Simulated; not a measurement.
# Sr2RuO4, r2SCAN +U with spin-orbit coupling: a self-consistent calculation at fixed positions

Program: an electronic-structure code (development build), plane waves with its own PAW datasets. The cell is strained, with displaced atoms. It was generated, and needn't be a real material.

## Input

Lengths are in Å, energies in eV and positions fractional. Keys for the starting density, mixing and convergence are left out.

```yaml
crystal:
  lattice:
    - [-0.001039, 3.801685, 0.040166]
    - [4.006477, -0.001039, -0.065952]
    - [2.110924, 1.834424, -6.399558]
  atoms:
    - { symbol: Sr, position: [0.365779, 0.363473, 0.277901] }
    - { symbol: Sr, position: [0.64556, 0.629353, 0.701918] }
    - { symbol: Ru, position: [0.00098, 0.057812, 0.979717], spin: 2, spin_axis: [0.30225, 0.26266, -0.91632] }
    - { symbol: O, position: [0.50674, 0.009057, 0.005158] }
    - { symbol: O, position: [0.021953, 0.49559, 0.003121] }
    - { symbol: O, position: [0.17704, 0.172261, 0.662472] }
    - { symbol: O, position: [0.875877, 0.878996, 0.320972] }
kpoints:
  mp_grid: { grid: [5, 5, 3], shift: [0.0, 0.5, 0.0] }
magnetization:
  noncollinear: true
  spin_orbit: true
scf:
  occupations: { method: fermi_dirac }
hamiltonian:
  pseudopotentials: { kind: paw_fr }
  xc: r2scan
  hubbard:
    projectors: all-electron-ortho-atomic
    sites: [{ species: Ru, l: d, u_eff: 2.79 }]
basis:
  ecutwfc: 500
```

## Result

- Free energy: -15262.9450 eV per cell, -2180.4207 eV per atom (its zero depends on the PAW datasets)
- Energy extrapolated to zero smearing: -15262.9361 eV per cell
- Valence electrons: 60
- k-points at the start of the run: 75
- Spin: spinor wavefunctions
- Total spin moment of the cell: about (0.6, 0.5, -1.8) μB

Electrons near each atom are the smooth valence density's integral over a sphere (radii in Å: Sr 1.40, Ru 1.40, O 0.95). The spheres may overlap, only waves up to 11 Å⁻¹ are summed, and the values aren't ionic charges. The spin moments are the program's own, under a smooth weight round each atom that overlaps its neighbours', so an atom can show some of a neighbour's spin and they needn't add up to the total.

| Atom | Electrons | Spin moment (x, y, z), μB |
|---|---|---|
| Sr 1 | 8.10 | 0.00, 0.00, -0.01 |
| Sr 2 | 8.08 | 0.00, 0.00, 0.00 |
| Ru 3 | 15.88 | 0.40, 0.34, -1.20 |
| O 4 | 5.85 | 0.12, 0.11, -0.36 |
| O 5 | 5.82 | 0.09, 0.08, -0.28 |
| O 6 | 5.66 | 0.04, 0.03, -0.11 |
| O 7 | 5.63 | 0.02, 0.01, -0.05 |

Eigenvalues of the Hubbard occupation matrices (spin and orbital together):

- Ru 3 4d: 0.30 0.33 0.40 0.42 0.43 0.47 0.95 0.98 0.99 0.99

Long-wave Fourier components of the smooth valence density, as the integral over the cell of the density times exp(-iG·r), in electrons:

| h k l | d, Å | Re | Im |
|---|---|---|---|
| 0 0 1 | 6.383 | 15.9 | 0.88 |
| 0 1 1 | 3.858 | 8.54 | -4.22 |
| 0 1 0 | 3.785 | 8.69 | -5.61 |
| 1 0 0 | 3.664 | 9.52 | -1.26 |
| 1 0 1 | 3.622 | 8.32 | 0.22 |
| 0 0 2 | 3.192 | 4.95 | 0.43 |
| 0 1 2 | 2.966 | 8.74 | 0.30 |
| 0 1 -1 | 2.869 | 7.07 | -3.07 |
| 1 0 -1 | 2.865 | 8.27 | -0.58 |
| 1 0 2 | 2.806 | 7.68 | 3.18 |
| 1 -1 0 | 2.757 | 16.6 | 3.21 |
| 1 1 1 | 2.757 | 16.6 | -2.89 |
| 1 -1 -1 | 2.567 | -6.29 | 2.77 |
| 1 1 2 | 2.538 | -7.34 | 1.21 |

This state isn't known to be the ground state.
